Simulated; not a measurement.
# Ca4H7, r2SCAN: a self-consistent calculation at fixed positions

Program: an electronic-structure code (development build), plane waves with its own PAW datasets. The cell is a crystal's, with a point defect. It was generated, and needn't be a real material.

## Input

Lengths are in Å, energies in eV and positions fractional. Keys for the starting density, mixing and convergence are left out.

```yaml
crystal:
  lattice:
    - [6.028133, 0.036595, -0.047938]
    - [0.022083, 3.690689, -0.014128]
    - [-0.054876, -0.026802, 6.792175]
  atoms:
    - { symbol: Ca, position: [0.265039, 0.242192, 0.394288] }
    - { symbol: Ca, position: [0.242178, 0.733617, 0.885357] }
    - { symbol: Ca, position: [0.772555, 0.227069, 0.117932] }
    - { symbol: Ca, position: [0.753474, 0.748762, 0.603752] }
    - { symbol: H, position: [0.142861, 0.269211, 0.080206] }
    - { symbol: H, position: [0.349988, 0.731247, 0.57245] }
    - { symbol: H, position: [0.628684, 0.260785, 0.427851] }
    - { symbol: H, position: [0.852194, 0.727495, 0.92548] }
    - { symbol: H, position: [0.005036, 0.244721, 0.655257] }
    - { symbol: H, position: [0.465692, 0.737815, 0.173684] }
    - { symbol: H, position: [0.536039, 0.25771, 0.83252] }
kpoints:
  mp_grid: { grid: [3, 5, 3], shift: [0.5, 0.0, 0.0] }
magnetization:
  spin_polarized: false
scf:
  occupations: { method: fermi_dirac }
  lower_state_search: "off"
hamiltonian:
  pseudopotentials: { kind: paw }
  xc: r2scan
basis:
  ecutwfc: 500
```

## Result

- Free energy: -7404.5302 eV per cell, -673.1391 eV per atom (its zero depends on the PAW datasets)
- Energy extrapolated to zero smearing: -7404.4756 eV per cell
- Valence electrons: 47
- k-points at the start of the run: 23
- Spin: not polarised

Electrons near each atom are the smooth valence density's integral over a sphere (radii in Å: Ca 1.40, H 0.66). The spheres may overlap, only waves up to 11 Å⁻¹ are summed, and the values aren't ionic charges.

| Atom | Electrons |
|---|---|
| Ca 1 | 8.45 |
| Ca 2 | 8.40 |
| Ca 3 | 8.42 |
| Ca 4 | 8.40 |
| H 5 | 0.68 |
| H 6 | 0.69 |
| H 7 | 0.69 |
| H 8 | 0.68 |
| H 9 | 0.64 |
| H 10 | 0.63 |
| H 11 | 0.63 |

Long-wave Fourier components of the smooth valence density, as its integral over the cell times exp(-iG·r), in electrons:

| h k l | d, Å | Re | Im |
|---|---|---|---|
| 0 0 1 | 6.791 | -0.42 | 0.52 |
| 1 0 0 | 6.027 | -0.01 | -0.12 |
| 1 0 -1 | 4.544 | 1.85 | -0.92 |
| 1 0 1 | 4.473 | 2.54 | 0.77 |
| 0 1 0 | 3.690 | 0.04 | -0.82 |
| 0 0 2 | 3.396 | 5.36 | -0.78 |
| 0 1 -1 | 3.253 | 14.4 | 1.70 |
| 0 1 1 | 3.232 | -14.6 | -0.64 |
| 1 1 0 | 3.164 | 0.35 | 0.56 |
| 1 -1 0 | 3.131 | -0.06 | 1.69 |
| 2 0 0 | 3.014 | -20.6 | 2.21 |
| 1 0 -2 | 2.979 | -18.9 | 1.94 |
| 1 0 2 | 2.938 | 19.6 | -2.07 |
| 1 1 -1 | 2.885 | 15.5 | 0.73 |

This state isn't known to be the ground state.
